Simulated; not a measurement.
# Ta, LDA: a self-consistent calculation at fixed positions

Program: an electronic-structure code (development build), plane waves with its own PAW datasets. The cell matches entry 1541266 of the Crystallography Open Database, at 0.991 times its volume per atom.

## Input

Lengths are in Å, energies in eV and positions fractional. Keys for the starting density, mixing and convergence are left out.

```yaml
crystal:
  lattice:
    - [-1.646443, 1.646443, 1.646443]
    - [1.646443, -1.646443, 1.646443]
    - [1.646443, 1.646443, -1.646443]
  atoms:
    - { symbol: Ta, position: [0.0, 0.0, 0.0] }
kpoints:
  mp_grid: { grid: [8, 8, 8], shift: [0.0, 0.0, 0.0] }
magnetization:
  spin_polarized: false
scf:
  occupations: { method: fermi_dirac }
  lower_state_search: "off"
hamiltonian:
  pseudopotentials: { kind: paw }
  xc: lda
basis:
  ecutwfc: 420
```

## Result

- Free energy: -9682.6416 eV per cell, -9682.6416 eV per atom (its zero depends on the PAW datasets)
- Energy extrapolated to zero smearing: -9682.6251 eV per cell
- Valence electrons: 13
- k-points at the start of the run: 29
- Spin: not polarised

Electrons near each atom are the smooth valence density's integral over a sphere (radii in Å: Ta 1.40). The spheres may overlap, only waves up to 11 Å⁻¹ are summed, and the values aren't ionic charges.

| Atom | Electrons |
|---|---|
| Ta 1 | 11.42 |

Long-wave Fourier components of the smooth valence density, as its integral over the cell times exp(-iG·r), in electrons:

| h k l | d, Å | Re | Im |
|---|---|---|---|
| 0 0 1 | 2.328 | 4.56 | 0.00 |
| 0 1 0 | 2.328 | 4.56 | 0.00 |
| 0 1 -1 | 2.328 | 4.56 | 0.00 |
| 1 0 0 | 2.328 | 4.56 | 0.00 |
| 1 0 -1 | 2.328 | 4.56 | 0.00 |
| 1 -1 0 | 2.328 | 4.56 | 0.00 |
| 1 1 -1 | 1.646 | 2.12 | 0.00 |
| 1 -1 1 | 1.646 | 2.12 | 0.00 |
| 1 -1 -1 | 1.646 | 2.12 | 0.00 |
| 2 -1 -1 | 1.344 | 0.97 | 0.00 |
| 0 1 1 | 1.344 | 0.97 | 0.00 |
| 0 1 -2 | 1.344 | 0.97 | 0.00 |
| 1 0 -2 | 1.344 | 0.97 | 0.00 |
| 1 1 -2 | 1.344 | 0.97 | 0.00 |

This state isn't known to be the ground state.
